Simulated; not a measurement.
# KCl, a composed functional: a self-consistent calculation at fixed positions

Program: an electronic-structure code (development build), plane waves with its own PAW datasets. The cell is a known structure type with other elements put in, then strained and with its atoms displaced. It was generated, and needn't be a real material.

## Input

Lengths are in Å, energies in eV and positions fractional. Keys for the starting density, mixing and convergence are left out.

```yaml
crystal:
  lattice:
    - [-0.005578, 3.126935, 3.165522]
    - [3.120522, 0.027668, 3.132276]
    - [3.113245, 3.086413, 0.034944]
  atoms:
    - { symbol: K, position: [0.933854, 0.042274, 0.008761] }
    - { symbol: Cl, position: [0.504689, 0.466177, 0.485919] }
kpoints:
  mp_grid: { grid: [5, 5, 5], shift: [0.0, 0.0, 0.0] }
magnetization:
  spin_polarized: false
scf:
  occupations: { method: fermi_dirac }
  lower_state_search: "off"
hamiltonian:
  pseudopotentials: { kind: paw }
  xc: { exchange: r2scan, correlation: pbesol }
basis:
  ecutwfc: 500
```

## Result

- Free energy: -2636.7959 eV per cell, -1318.3980 eV per atom (its zero depends on the PAW datasets)
- Energy extrapolated to zero smearing: -2636.7959 eV per cell
- Valence electrons: 16
- k-points at the start of the run: 63
- Spin: not polarised

Electrons near each atom are the smooth valence density's integral over a sphere (radii in Å: K 1.40, Cl 1.28). The spheres may overlap, only waves up to 11 Å⁻¹ are summed, and the values aren't ionic charges.

| Atom | Electrons |
|---|---|
| K 1 | 7.86 |
| Cl 2 | 6.28 |

Long-wave Fourier components of the smooth valence density, as its integral over the cell times exp(-iG·r), in electrons:

| h k l | d, Å | Re | Im |
|---|---|---|---|
| 1 0 0 | 3.627 | 0.86 | 2.51 |
| 1 1 1 | 3.618 | 1.50 | -0.65 |
| 0 1 0 | 3.575 | 1.27 | -2.47 |
| 0 0 1 | 3.564 | 1.38 | -0.71 |
| 1 1 0 | 3.131 | 8.95 | 1.48 |
| 0 1 1 | 3.120 | 8.60 | -0.51 |
| 1 0 1 | 3.092 | 8.61 | 2.05 |
| 2 1 1 | 2.225 | 4.94 | 2.18 |
| 1 2 1 | 2.211 | 5.11 | 0.28 |
| 1 0 -1 | 2.209 | 4.98 | 1.36 |
| 1 -1 0 | 2.201 | 4.50 | 1.74 |
| 1 1 2 | 2.192 | 5.16 | 0.78 |
| 0 1 -1 | 2.176 | 5.12 | -0.49 |
| 2 1 0 | 1.897 | 1.17 | 1.26 |

This state isn't known to be the ground state.
